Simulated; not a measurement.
# W2Fe2O8, PBE +U: a self-consistent calculation at fixed positions

Program: an electronic-structure code (development build), plane waves with its own PAW datasets. The cell matches entry 1568792 of the Crystallography Open Database, at 0.994 times its volume per atom.

## Input

Lengths are in Å, energies in eV and positions fractional. Keys for the starting density, mixing and convergence are left out.

```yaml
crystal:
  lattice:
    - [4.92376245, 0.0, 0.0]
    - [0.0, 5.7136413, 0.0]
    - [-0.00739594, 0.0, 4.94427347]
  atoms:
    - { symbol: W, position: [0.0, 0.17719, 0.25] }
    - { symbol: W, position: [0.0, 0.82281, 0.75] }
    - { symbol: Fe, position: [0.5, 0.32171, 0.75] }
    - { symbol: Fe, position: [0.5, 0.67829, 0.25] }
    - { symbol: O, position: [0.1518, 0.1974, 0.8882] }
    - { symbol: O, position: [0.8482, 0.1974, 0.6118] }
    - { symbol: O, position: [0.8482, 0.8026, 0.1118] }
    - { symbol: O, position: [0.1518, 0.8026, 0.3882] }
    - { symbol: O, position: [0.22834, 0.28754, 0.29937] }
    - { symbol: O, position: [0.77166, 0.28754, 0.20063] }
    - { symbol: O, position: [0.77166, 0.71246, 0.70063] }
    - { symbol: O, position: [0.22834, 0.71246, 0.79937] }
kpoints:
  mp_grid: { grid: [4, 3, 4], shift: [0.0, 0.0, 0.5] }
magnetization:
  spin_polarized: true
scf:
  occupations: { method: fermi_dirac }
hamiltonian:
  pseudopotentials: { kind: paw }
  xc: pbe
  hubbard:
    projectors: all-electron-ortho-atomic
    sites:
      - { species: Fe, l: d, u_eff: 1.81 }
      - { species: W, l: d, u_eff: 3.67 }
      - { species: O, l: p, u_eff: 4.23 }
basis:
  ecutwfc: 420
```

## Result

- Free energy: -34194.4254 eV per cell, -2849.5354 eV per atom (its zero depends on the PAW datasets)
- Energy extrapolated to zero smearing: -34194.4241 eV per cell
- Valence electrons: 108
- k-points at the start of the run: 16
- Spin: collinear
- Total spin moment of the cell: about 8.0 μB

Electrons near each atom are the smooth valence density's integral over a sphere (radii in Å: W 1.40, Fe 1.40, O 0.95). The spheres may overlap, only waves up to 11 Å⁻¹ are summed, and the values aren't ionic charges. The spin moments are the program's own, from other spheres that don't overlap.

| Atom | Electrons | Spin moment, μB |
|---|---|---|
| W 1 | 18.22 | 0.00 |
| W 2 | 18.22 | 0.00 |
| Fe 3 | 15.14 | 3.22 |
| Fe 4 | 15.14 | 3.22 |
| O 5 | 5.85 | 0.10 |
| O 6 | 5.85 | 0.10 |
| O 7 | 5.85 | 0.10 |
| O 8 | 5.85 | 0.10 |
| O 9 | 6.98 | 0.02 |
| O 10 | 6.98 | 0.02 |
| O 11 | 6.98 | 0.02 |
| O 12 | 6.98 | 0.02 |

Long-wave Fourier components of the smooth valence density, as the integral over the cell of the density times exp(-iG·r), in electrons:

| h k l | d, Å | Re | Im |
|---|---|---|---|
| 0 1 0 | 5.714 | -0.27 | 0.00 |
| 1 0 0 | 4.924 | 9.25 | 0.00 |
| 0 1 1 | 3.739 | 0.58 | 0.00 |
| 0 1 -1 | 3.739 | -0.58 | 0.00 |
| 1 1 0 | 3.730 | 21.8 | 0.00 |
| 1 -1 0 | 3.730 | 21.8 | 0.00 |
| 1 1 -1 | 2.979 | 23.4 | 0.00 |
| 1 -1 -1 | 2.979 | -23.4 | 0.00 |
| 1 1 1 | 2.976 | -34.4 | 0.00 |
| 1 -1 1 | 2.976 | 34.4 | 0.00 |
| 0 2 0 | 2.857 | -51.7 | 0.00 |
| 0 2 1 | 2.474 | -11.9 | 0.00 |
| 0 2 -1 | 2.474 | 11.9 | 0.00 |
| 0 0 2 | 2.472 | -41.9 | 0.00 |

This state isn't known to be the ground state.
